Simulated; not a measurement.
# Co3YbB2, PBE +U: a self-consistent calculation at fixed positions

Program: an electronic-structure code (development build), plane waves with its own PAW datasets. The cell is strained, with displaced atoms. It was generated, and needn't be a real material.

## Input

Lengths are in Å, energies in eV and positions fractional. Keys for the starting density, mixing and convergence are left out.

```yaml
crystal:
  lattice:
    - [4.927484, 0.018836, 0.071026]
    - [-2.44743, 4.300449, -0.031733]
    - [0.043029, 0.002644, 3.136308]
  atoms:
    - { symbol: Co, position: [0.554733, 0.039815, 0.484382], spin: 3.0 }
    - { symbol: Co, position: [0.514891, 0.483015, 0.541318], spin: 3.0 }
    - { symbol: Co, position: [0.046028, 0.529604, 0.532682], spin: 3.0 }
    - { symbol: Yb, position: [0.036302, 0.002344, 0.975272], spin: 1.0 }
    - { symbol: B, position: [0.33169, 0.705437, 0.935244], spin: 0.0 }
    - { symbol: B, position: [0.689082, 0.333209, 0.981525], spin: 0.0 }
kpoints:
  mp_grid: { grid: [4, 4, 6], shift: [0.5, 0.0, 0.0] }
magnetization:
  spin_polarized: true
scf:
  occupations: { method: methfessel_paxton, width: 0.0206 }
hamiltonian:
  pseudopotentials: { kind: paw }
  xc: pbe
  hubbard:
    projectors: all-electron-ortho-atomic
    sites: [{ species: Yb, l: f, u_eff: 3.5 }]
basis:
  ecutwfc: 420
```

## Result

- Free energy: -29485.8981 eV per cell, -4914.3163 eV per atom (its zero depends on the PAW datasets)
- Energy extrapolated to zero smearing: -29485.8981 eV per cell
- Valence electrons: 81
- k-points at the start of the run: 48
- Spin: collinear
- Total spin moment of the cell: about 0.8 μB

Electrons near each atom are the smooth valence density's integral over a sphere (radii in Å: Co 1.39, Yb 1.40, B 1.15). The spheres may overlap, only waves up to 11 Å⁻¹ are summed, and the values aren't ionic charges. The spin moments are the program's own, from other spheres that don't overlap.

| Atom | Electrons | Spin moment, μB |
|---|---|---|
| Co 1 | 17.45 | 0.11 |
| Co 2 | 17.23 | 0.23 |
| Co 3 | 17.49 | 0.03 |
| Yb 4 | 22.25 | 0.42 |
| B 5 | 3.18 | 0.00 |
| B 6 | 3.06 | -0.01 |

Eigenvalues of the Hubbard occupation matrices (spin up; spin down):

- Yb 4 4f: 0.99 0.99 1.00 1.00 1.00 1.00 1.00; 0.58 0.99 0.99 0.99 0.99 1.00 1.00

Long-wave Fourier components of the smooth valence density, as its integral over the cell times exp(-iG·r), in electrons:

| h k l | d, Å | Re | Im |
|---|---|---|---|
| 0 1 0 | 4.310 | 3.26 | -2.56 |
| 1 0 0 | 4.291 | 2.99 | -2.20 |
| 1 -1 0 | 4.263 | 1.64 | -4.34 |
| 0 0 1 | 3.135 | -18.4 | 8.19 |
| 1 0 1 | 2.563 | 26.0 | -2.50 |
| 1 -1 1 | 2.555 | 25.4 | 0.29 |
| 0 1 1 | 2.537 | 24.0 | -2.55 |
| 0 1 -1 | 2.534 | 25.4 | 6.01 |
| 1 0 -1 | 2.502 | 22.6 | -7.09 |
| 1 -1 -1 | 2.498 | 23.6 | -6.64 |
| 1 1 0 | 2.490 | 7.77 | 7.90 |
| 1 -2 0 | 2.474 | 5.15 | 0.07 |
| 2 -1 0 | 2.463 | 3.73 | -3.21 |
| 0 2 0 | 2.155 | 40.1 | -6.63 |

This state isn't known to be the ground state.
